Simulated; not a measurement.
# MnF3K, r2SCAN: a self-consistent calculation at fixed positions

Program: an electronic-structure code (development build), plane waves with its own PAW datasets. The cell is a slab in vacuum. It was generated, and needn't be a real material.

## Input

Lengths are in Å, energies in eV and positions fractional. Keys for the starting density, mixing and convergence are left out.

```yaml
crystal:
  lattice:
    - [4.085195, 0.0, 0.0]
    - [0.012018, -4.030044, 0.0]
    - [0.0, 0.0, 19.06985466]
  atoms:
    - { symbol: Mn, position: [0.489474, 0.518713, 0.44572967] }
    - { symbol: F, position: [0.468195, 0.513442, 0.55427033] }
    - { symbol: F, position: [0.509662, 0.032648, 0.4523757] }
    - { symbol: F, position: [0.95486, 0.537342, 0.45058613] }
    - { symbol: K, position: [0.965723, 0.995812, 0.5539199] }
kpoints:
  mp_grid: { grid: [5, 5, 1], shift: [0.5, 0.0, 0.0] }
magnetization:
  spin_polarized: false
scf:
  occupations: { method: fermi_dirac }
  lower_state_search: "off"
hamiltonian:
  pseudopotentials: { kind: paw }
  xc: r2scan
efield:
  axis: 3
  dipole_correction: true
  amplitude: -0.166
basis:
  ecutwfc: 500
```

## Result

- Free energy: -7877.0131 eV per cell, -1575.4026 eV per atom (its zero depends on the PAW datasets)
- Energy extrapolated to zero smearing: -7876.9200 eV per cell
- Valence electrons: 45
- k-points at the start of the run: 13
- Spin: not polarised

Electrons near each atom are the smooth valence density's integral over a sphere (radii in Å: Mn 1.40, F 0.96, K 1.40). The spheres may overlap, only waves up to 11 Å⁻¹ are summed, and the values aren't ionic charges.

| Atom | Electrons |
|---|---|
| Mn 1 | 14.48 |
| F 2 | 6.70 |
| F 3 | 6.74 |
| F 4 | 6.74 |
| K 5 | 7.82 |

Long-wave Fourier components of the smooth valence density, as its integral over the cell times exp(-iG·r), in electrons:

| h k l | d, Å | Re | Im |
|---|---|---|---|
| 0 0 1 | 19.070 | -42.2 | -3.89 |
| 0 0 2 | 9.535 | 34.3 | 7.31 |
| 0 0 3 | 6.357 | -22.9 | -9.88 |
| 0 0 4 | 4.768 | 9.89 | 11.3 |
| 1 0 0 | 4.085 | -12.1 | 1.42 |
| 0 1 0 | 4.030 | -11.7 | 2.26 |
| 1 0 1 | 3.994 | 11.7 | 2.45 |
| 1 0 -1 | 3.994 | 11.0 | -5.17 |
| 0 1 1 | 3.943 | 11.2 | 1.72 |
| 0 1 -1 | 3.943 | 10.6 | -5.94 |
| 0 0 5 | 3.814 | 2.61 | -11.6 |
| 1 0 2 | 3.755 | -9.99 | -5.86 |
| 1 0 -2 | 3.755 | -8.61 | 8.18 |
| 0 1 2 | 3.712 | -9.36 | -5.34 |

This state isn't known to be the ground state.
